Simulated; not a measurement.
# Sm2Cr2Ge6, r2SCAN: a self-consistent calculation at fixed positions

Program: an electronic-structure code (development build), plane waves with its own PAW datasets. The cell is a known structure type with other elements put in, at an estimated volume. It was generated, and needn't be a real material.

## Input

Lengths are in Å, energies in eV and positions fractional. Keys for the starting density, mixing and convergence are left out.

```yaml
crystal:
  lattice:
    - [3.098488, 5.366737, 0.0]
    - [-3.098488, 5.366737, 0.0]
    - [0.0, 0.0, 5.755329]
  atoms:
    - { symbol: Sm, position: [0.3333, 0.3334, 0.75] }
    - { symbol: Sm, position: [0.6666, 0.6667, 0.25] }
    - { symbol: Cr, position: [0.0, 0.0, 0.0] }
    - { symbol: Cr, position: [0.0, 0.0, 0.5] }
    - { symbol: Ge, position: [0.19335, 0.19335, 0.25] }
    - { symbol: Ge, position: [0.80665, 0.3867, 0.75] }
    - { symbol: Ge, position: [0.6133, 0.19335, 0.25] }
    - { symbol: Ge, position: [0.80665, 0.80665, 0.75] }
    - { symbol: Ge, position: [0.19335, 0.6133, 0.25] }
    - { symbol: Ge, position: [0.3867, 0.80665, 0.75] }
kpoints:
  mp_grid: { grid: [4, 4, 3], shift: [0.0, 0.0, 0.5] }
magnetization:
  spin_polarized: false
scf:
  occupations: { method: fermi_dirac }
  lower_state_search: standard
hamiltonian:
  pseudopotentials: { kind: paw }
  xc: r2scan
basis:
  ecutwfc: 500
```

## Result

- Free energy: -49092.4304 eV per cell, -4909.2430 eV per atom (its zero depends on the PAW datasets)
- Energy extrapolated to zero smearing: -49092.2180 eV per cell
- Valence electrons: 144
- k-points at the start of the run: 14
- Spin: not polarised

Electrons near each atom are the smooth valence density's integral over a sphere (radii in Å: Sm 1.40, Cr 1.40, Ge 1.40). The spheres may overlap, only waves up to 11 Å⁻¹ are summed, and the values aren't ionic charges.

| Atom | Electrons |
|---|---|
| Sm 1 | 13.73 |
| Sm 2 | 13.73 |
| Cr 3 | 13.51 |
| Cr 4 | 13.51 |
| Ge 5 | 13.08 |
| Ge 6 | 13.08 |
| Ge 7 | 13.08 |
| Ge 8 | 13.08 |
| Ge 9 | 13.08 |
| Ge 10 | 13.08 |

Long-wave Fourier components of the smooth valence density, as its integral over the cell times exp(-iG·r), in electrons:

| h k l | d, Å | Re | Im |
|---|---|---|---|
| 0 1 0 | 5.367 | 10.2 | 0.00 |
| 1 0 0 | 5.367 | 10.2 | 0.00 |
| 1 1 0 | 5.367 | 10.2 | 0.00 |
| 0 1 1 | 3.925 | -8.34 | -0.01 |
| 0 1 -1 | 3.925 | 8.34 | 0.01 |
| 1 0 1 | 3.925 | -8.34 | 0.01 |
| 1 0 -1 | 3.925 | 8.34 | -0.01 |
| 1 1 1 | 3.925 | 8.34 | 0.00 |
| 1 1 -1 | 3.925 | -8.34 | 0.00 |
| 1 -1 0 | 3.099 | 22.0 | 0.01 |
| 1 2 0 | 3.099 | 22.0 | -0.01 |
| 2 1 0 | 3.099 | 22.0 | 0.01 |
| 0 0 2 | 2.878 | -54.9 | 0.00 |
| 0 2 0 | 2.683 | -15.1 | 0.00 |

This state isn't known to be the ground state.
